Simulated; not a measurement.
# Ba2AuBrO2, a composed functional: a self-consistent calculation at fixed positions

Program: an electronic-structure code (development build), plane waves with its own PAW datasets. The cell is a known structure type with other elements put in, then strained and with its atoms displaced. It was generated, and needn't be a real material.

## Input

Lengths are in Å, energies in eV and positions fractional. Keys for the starting density, mixing and convergence are left out.

```yaml
crystal:
  lattice:
    - [4.437499, -0.073957, 0.025052]
    - [-2.282798, 3.878205, -0.012791]
    - [-2.182717, 1.316687, 9.800736]
  atoms:
    - { symbol: Ba, position: [0.81347, 0.296018, 0.240724] }
    - { symbol: Ba, position: [0.194329, 0.706187, 0.759827] }
    - { symbol: Au, position: [0.533864, 0.498432, 0.500743] }
    - { symbol: Br, position: [0.004838, 0.044203, 0.000518] }
    - { symbol: O, position: [0.456351, 0.607771, 0.307808] }
    - { symbol: O, position: [0.554259, 0.407258, 0.670648] }
kpoints:
  mp_grid: { grid: [5, 5, 2], shift: [0.0, 0.0, 0.0] }
magnetization:
  spin_polarized: false
scf:
  occupations: { method: fermi_dirac }
  lower_state_search: "off"
hamiltonian:
  pseudopotentials: { kind: paw }
  xc: { exchange: pbe, correlation: lda }
basis:
  ecutwfc: 420
```

## Result

- Free energy: -29248.9577 eV per cell, -4874.8263 eV per atom (its zero depends on the PAW datasets)
- Energy extrapolated to zero smearing: -29248.9576 eV per cell
- Valence electrons: 58
- k-points at the start of the run: 26
- Spin: not polarised

Electrons near each atom are the smooth valence density's integral over a sphere (radii in Å: Ba 1.40, Au 1.40, Br 1.40, O 0.95). The spheres may overlap, only waves up to 11 Å⁻¹ are summed, and the values aren't ionic charges.

| Atom | Electrons |
|---|---|
| Ba 1 | 7.41 |
| Ba 2 | 7.39 |
| Au 3 | 18.89 |
| Br 4 | 6.16 |
| O 5 | 5.75 |
| O 6 | 5.98 |

Long-wave Fourier components of the smooth valence density, as its integral over the cell times exp(-iG·r), in electrons:

| h k l | d, Å | Re | Im |
|---|---|---|---|
| 0 0 1 | 9.813 | -15.5 | -0.34 |
| 0 0 2 | 4.906 | 0.99 | -1.07 |
| 1 -1 -1 | 3.859 | -21.3 | 4.68 |
| 0 1 0 | 3.807 | -21.0 | -0.86 |
| 1 -1 0 | 3.777 | 13.8 | -1.77 |
| 1 0 0 | 3.760 | -15.7 | 3.06 |
| 0 1 1 | 3.715 | 17.2 | -0.77 |
| 1 0 -1 | 3.658 | 15.5 | -3.46 |
| 1 -1 -2 | 3.430 | 26.8 | -2.26 |
| 0 1 -1 | 3.404 | 22.4 | -0.66 |
| 1 0 1 | 3.381 | 25.3 | -3.04 |
| 0 0 3 | 3.271 | -1.72 | 2.02 |
| 1 -1 1 | 3.265 | -3.89 | 4.06 |
| 0 1 2 | 3.216 | -7.05 | -0.88 |

This state isn't known to be the ground state.
